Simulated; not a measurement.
# EuBi2Mg2, r2SCAN with spin-orbit coupling: a self-consistent calculation at fixed positions

Program: an electronic-structure code (development build), plane waves with its own PAW datasets. The cell is strained, with displaced atoms. It was generated, and needn't be a real material.

## Input

Lengths are in Å, energies in eV and positions fractional. Keys for the starting density, mixing and convergence are left out.

```yaml
crystal:
  lattice:
    - [4.829881, -0.058454, 0.031502]
    - [-2.465563, 4.130107, 0.027726]
    - [0.051736, 0.082449, 7.856587]
  atoms:
    - { symbol: Eu, position: [0.919494, 0.890405, 0.026431], spin: 7, spin_axis: [0.99991, -0.0121, 0.00652] }
    - { symbol: Bi, position: [0.714995, 0.277891, 0.244101] }
    - { symbol: Bi, position: [0.301441, 0.730282, 0.753027] }
    - { symbol: Mg, position: [0.665613, 0.401838, 0.61971] }
    - { symbol: Mg, position: [0.305311, 0.610836, 0.383765] }
kpoints:
  mp_grid: { grid: [5, 5, 3], shift: [0.0, 0.5, 0.5] }
magnetization:
  noncollinear: true
  spin_orbit: true
scf:
  occupations: { method: fermi_dirac, width: 0.099 }
hamiltonian:
  pseudopotentials: { kind: paw_fr }
  xc: r2scan
basis:
  ecutwfc: 500
```

## Result

- Free energy: -37372.1316 eV per cell, -7474.4263 eV per atom (its zero depends on the PAW datasets)
- Energy extrapolated to zero smearing: -37372.1191 eV per cell
- Valence electrons: 67
- k-points at the start of the run: 75
- Spin: spinor wavefunctions
- Total spin moment of the cell: about (7.0, -0.1, 0.1) μB

Electrons near each atom are the smooth valence density's integral over a sphere (radii in Å: Eu 1.40, Bi 1.40, Mg 1.40). The spheres may overlap, only waves up to 11 Å⁻¹ are summed, and the values aren't ionic charges. The spin moments are the program's own, under a smooth weight round each atom that overlaps its neighbours', so an atom can show some of a neighbour's spin and they needn't add up to the total.

| Atom | Electrons | Spin moment (x, y, z), μB |
|---|---|---|
| Eu 1 | 14.83 | 6.51, -0.08, 0.04 |
| Bi 2 | 13.16 | -0.01, 0.00, 0.00 |
| Bi 3 | 13.09 | -0.01, 0.00, 0.00 |
| Mg 4 | 8.83 | -0.01, 0.00, 0.00 |
| Mg 5 | 8.88 | -0.01, 0.00, 0.00 |

Long-wave Fourier components of the smooth valence density, as its integral over the cell times exp(-iG·r), in electrons:

| h k l | d, Å | Re | Im |
|---|---|---|---|
| 0 0 1 | 7.855 | 2.14 | -2.34 |
| 1 -1 0 | 4.206 | -10.9 | -2.17 |
| 1 0 0 | 4.116 | -1.74 | 5.60 |
| 0 1 0 | 4.099 | -6.39 | 8.29 |
| 0 0 2 | 3.927 | -7.82 | -4.28 |
| 1 -1 1 | 3.709 | 14.7 | -2.27 |
| 1 -1 -1 | 3.707 | 11.3 | -1.55 |
| 1 0 1 | 3.680 | 24.7 | 2.65 |
| 0 1 1 | 3.666 | 5.83 | 5.22 |
| 1 0 -1 | 3.613 | 4.25 | 9.57 |
| 0 1 -1 | 3.603 | 28.6 | 7.72 |
| 1 0 2 | 2.874 | 26.1 | 2.26 |
| 1 -1 2 | 2.872 | 7.92 | -6.25 |
| 1 -1 -2 | 2.869 | 36.3 | 2.82 |

This state isn't known to be the ground state.
